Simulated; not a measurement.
# Ge2Ru2Tb, PBE: a self-consistent calculation at fixed positions

Program: an electronic-structure code (development build), plane waves with its own PAW datasets. The cell is strained, with displaced atoms. It was generated, and needn't be a real material.

## Input

Lengths are in Å, energies in eV and positions fractional. Keys for the starting density, mixing and convergence are left out.

```yaml
crystal:
  lattice:
    - [0.025316, 4.397598, -0.015412]
    - [4.358816, 0.025316, -0.029559]
    - [2.226537, 2.229429, -5.076776]
  atoms:
    - { symbol: Ge, position: [0.40712, 0.399427, 0.219813] }
    - { symbol: Ge, position: [0.657026, 0.659087, 0.743314] }
    - { symbol: Ru, position: [0.768589, 0.259074, 0.505035] }
    - { symbol: Ru, position: [0.249269, 0.757191, 0.495157] }
    - { symbol: Tb, position: [0.978848, 0.00015, 0.029944] }
kpoints:
  mp_grid: { grid: [5, 5, 4], shift: [0.0, 0.0, 0.0] }
magnetization:
  spin_polarized: true
scf:
  occupations: { method: cold, width: 0.0115 }
hamiltonian:
  pseudopotentials: { kind: paw }
  xc: pbe
basis:
  ecutwfc: 420
```

## Result

- Free energy: -30293.3978 eV per cell, -6058.6796 eV per atom (its zero depends on the PAW datasets)
- Energy extrapolated to zero smearing: -30293.3978 eV per cell
- Valence electrons: 79
- k-points at the start of the run: 51
- Spin: collinear
- Total spin moment of the cell: about 5.9 μB

Electrons near each atom are the smooth valence density's integral over a sphere (radii in Å: Ge 1.40, Ru 1.40, Tb 1.40). The spheres may overlap, only waves up to 11 Å⁻¹ are summed, and the values aren't ionic charges. The spin moments are the program's own, from other spheres that don't overlap.

| Atom | Electrons | Spin moment, μB |
|---|---|---|
| Ge 1 | 13.20 | 0.00 |
| Ge 2 | 13.36 | 0.00 |
| Ru 3 | 15.10 | 0.03 |
| Ru 4 | 15.11 | 0.03 |
| Tb 5 | 16.63 | 5.83 |

Long-wave Fourier components of the smooth valence density, as its integral over the cell times exp(-iG·r), in electrons:

| h k l | d, Å | Re | Im |
|---|---|---|---|
| 0 0 1 | 5.054 | -9.74 | -2.67 |
| 1 0 1 | 4.043 | -5.15 | 0.81 |
| 1 0 0 | 4.022 | -0.22 | 4.92 |
| 0 1 1 | 4.022 | -2.73 | -1.48 |
| 0 1 0 | 3.983 | -1.26 | 2.77 |
| 1 1 1 | 3.113 | 11.0 | -3.78 |
| 1 -1 0 | 3.078 | 11.5 | 1.32 |
| 1 0 2 | 2.683 | 23.0 | -2.32 |
| 0 1 2 | 2.683 | 18.9 | -3.32 |
| 1 1 2 | 2.668 | 30.2 | -4.81 |
| 1 0 -1 | 2.666 | 20.5 | -0.34 |
| 0 1 -1 | 2.648 | 21.3 | -1.61 |
| 1 -1 -1 | 2.634 | 28.5 | 2.92 |
| 1 1 0 | 2.634 | 26.5 | -0.24 |

This state isn't known to be the ground state. An open f shell has many self-consistent states, and a run often ends in a higher one.
